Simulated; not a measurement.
# O8Yb2Ce2, r2SCAN: a self-consistent calculation at fixed positions

Program: an electronic-structure code (development build), plane waves with its own PAW datasets. The cell is a known structure type with other elements put in, then strained and with its atoms displaced. It was generated, and needn't be a real material.

## Input

Lengths are in Å, energies in eV and positions fractional. Keys for the starting density, mixing and convergence are left out.

```yaml
crystal:
  lattice:
    - [5.483494, 3.315628, 0.139522]
    - [5.511012, -3.360782, -0.077292]
    - [0.15768, -0.17619, -5.471636]
  atoms:
    - { symbol: O, position: [0.116487, 0.121096, 0.22936] }
    - { symbol: O, position: [0.862608, 0.890567, 0.789575] }
    - { symbol: Yb, position: [0.254186, 0.234683, 0.483635] }
    - { symbol: Yb, position: [0.7529, 0.74557, 0.501949] }
    - { symbol: O, position: [0.391598, 0.911381, 0.70817] }
    - { symbol: O, position: [0.075593, 0.629323, 0.294462] }
    - { symbol: O, position: [0.616361, 0.104458, 0.303999] }
    - { symbol: O, position: [0.916656, 0.392337, 0.699646] }
    - { symbol: O, position: [0.41158, 0.42106, 0.760176] }
    - { symbol: O, position: [0.598432, 0.571526, 0.237502] }
    - { symbol: Ce, position: [0.771132, 0.235909, 0.99746] }
    - { symbol: Ce, position: [0.229215, 0.77224, 0.006335] }
kpoints:
  mp_grid: { grid: [3, 3, 4], shift: [0.5, 0.0, 0.0] }
magnetization:
  spin_polarized: false
scf:
  occupations: { method: methfessel_paxton, width: 0.0356 }
  lower_state_search: standard
hamiltonian:
  pseudopotentials: { kind: paw }
  xc: r2scan
basis:
  ecutwfc: 500
```

## Result

- Free energy: -45350.5844 eV per cell, -3779.2154 eV per atom (its zero depends on the PAW datasets)
- Energy extrapolated to zero smearing: -45350.5850 eV per cell
- Valence electrons: 120
- k-points at the start of the run: 19
- Spin: not polarised

Electrons near each atom are the smooth valence density's integral over a sphere (radii in Å: O 0.95, Yb 1.40, Ce 1.40). The spheres may overlap, only waves up to 11 Å⁻¹ are summed, and the values aren't ionic charges.

| Atom | Electrons |
|---|---|
| O 1 | 5.71 |
| O 2 | 5.63 |
| Yb 3 | 22.18 |
| Yb 4 | 22.07 |
| O 5 | 5.61 |
| O 6 | 5.61 |
| O 7 | 5.59 |
| O 8 | 5.61 |
| O 9 | 5.51 |
| O 10 | 5.55 |
| Ce 11 | 9.30 |
| Ce 12 | 9.26 |

Long-wave Fourier components of the smooth valence density, as its integral over the cell times exp(-iG·r), in electrons:

| h k l | d, Å | Re | Im |
|---|---|---|---|
| 0 1 0 | 5.716 | 2.78 | -0.42 |
| 1 0 0 | 5.683 | 1.91 | 1.30 |
| 1 1 0 | 5.496 | -24.8 | -1.74 |
| 0 0 1 | 5.464 | -28.1 | -2.12 |
| 0 1 1 | 4.089 | -1.96 | 0.50 |
| 1 0 -1 | 4.027 | 4.66 | 1.21 |
| 1 1 1 | 3.920 | 51.4 | 1.52 |
| 1 0 1 | 3.856 | -0.15 | -1.09 |
| 1 1 -1 | 3.831 | 51.6 | 1.23 |
| 0 1 -1 | 3.824 | 3.44 | 0.45 |
| 1 -1 0 | 3.333 | 24.3 | -3.81 |
| 1 2 0 | 3.220 | -8.14 | -0.18 |
| 2 1 0 | 3.202 | -7.58 | -0.29 |
| 1 -1 -1 | 2.931 | -29.7 | 4.62 |

This state isn't known to be the ground state.
